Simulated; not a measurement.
# Se4CoGe2S7, r2SCAN: a self-consistent calculation at fixed positions

Program: an electronic-structure code (development build), plane waves with its own PAW datasets. The cell is a known structure type with other elements put in, then strained and with its atoms displaced. It was generated, and needn't be a real material.

## Input

Lengths are in Å, energies in eV and positions fractional. Keys for the starting density, mixing and convergence are left out.

```yaml
crystal:
  lattice:
    - [-0.086886, 5.49913, 0.027423]
    - [6.437653, -2.844979, -0.088003]
    - [1.473473, -0.062728, -8.606907]
  atoms:
    - { symbol: Se, position: [0.844679, 0.295392, 0.053767] }
    - { symbol: Se, position: [0.557618, 0.712545, 0.941133] }
    - { symbol: Se, position: [0.441122, 0.433368, 0.349639] }
    - { symbol: Se, position: [0.990862, 0.564497, 0.643619] }
    - { symbol: Co, position: [0.733183, 0.013151, 0.491886] }
    - { symbol: Ge, position: [0.149454, 0.843613, 0.20867] }
    - { symbol: Ge, position: [0.303382, 0.150388, 0.780783] }
    - { symbol: S, position: [0.968452, 0.982522, 0.996591] }
    - { symbol: S, position: [0.542903, 0.130639, 0.278948] }
    - { symbol: S, position: [0.395113, 0.848147, 0.707378] }
    - { symbol: S, position: [0.264088, 0.574707, 0.147445] }
    - { symbol: S, position: [0.663468, 0.422126, 0.838011] }
    - { symbol: S, position: [0.827644, 0.72973, 0.421215] }
    - { symbol: S, position: [0.109786, 0.287054, 0.582176] }
kpoints:
  mp_grid: { grid: [4, 3, 2], shift: [0.5, 0.0, 0.5] }
magnetization:
  spin_polarized: false
scf:
  occupations: { method: fermi_dirac }
  lower_state_search: "off"
hamiltonian:
  pseudopotentials: { kind: paw }
  xc: r2scan
basis:
  ecutwfc: 500
```

## Result

- Free energy: -41980.2446 eV per cell, -2998.5889 eV per atom (its zero depends on the PAW datasets)
- Energy extrapolated to zero smearing: -41980.0578 eV per cell
- Valence electrons: 151
- k-points at the start of the run: 12
- Spin: not polarised

Electrons near each atom are the smooth valence density's integral over a sphere (radii in Å: Se 1.40, Co 1.39, Ge 1.40, S 1.32). The spheres may overlap, only waves up to 11 Å⁻¹ are summed, and the values aren't ionic charges.

| Atom | Electrons |
|---|---|
| Se 1 | 15.00 |
| Se 2 | 15.11 |
| Se 3 | 15.01 |
| Se 4 | 15.08 |
| Co 5 | 16.40 |
| Ge 6 | 12.96 |
| Ge 7 | 13.02 |
| S 8 | 5.36 |
| S 9 | 5.31 |
| S 10 | 5.28 |
| S 11 | 5.48 |
| S 12 | 5.49 |
| S 13 | 5.34 |
| S 14 | 5.36 |

Long-wave Fourier components of the smooth valence density, as its integral over the cell times exp(-iG·r), in electrons:

| h k l | d, Å | Re | Im |
|---|---|---|---|
| 0 0 1 | 8.589 | -0.64 | -0.18 |
| 0 1 0 | 6.288 | -3.10 | -0.10 |
| 0 1 1 | 5.574 | -1.31 | 1.26 |
| 1 -1 0 | 5.091 | -3.44 | 3.09 |
| 1 0 0 | 4.985 | -3.33 | 6.02 |
| 0 1 -1 | 4.688 | -5.35 | 2.60 |
| 1 -1 -1 | 4.545 | -3.25 | 0.60 |
| 1 0 1 | 4.434 | -2.81 | 0.84 |
| 0 0 2 | 4.295 | 5.00 | -0.35 |
| 1 -1 1 | 4.231 | -0.60 | -3.86 |
| 1 0 -1 | 4.198 | -3.17 | -5.44 |
| 0 1 2 | 3.887 | 6.60 | 1.97 |
| 1 -1 -2 | 3.423 | 1.85 | 3.41 |
| 1 -2 0 | 3.380 | 1.33 | 3.19 |

This state isn't known to be the ground state.
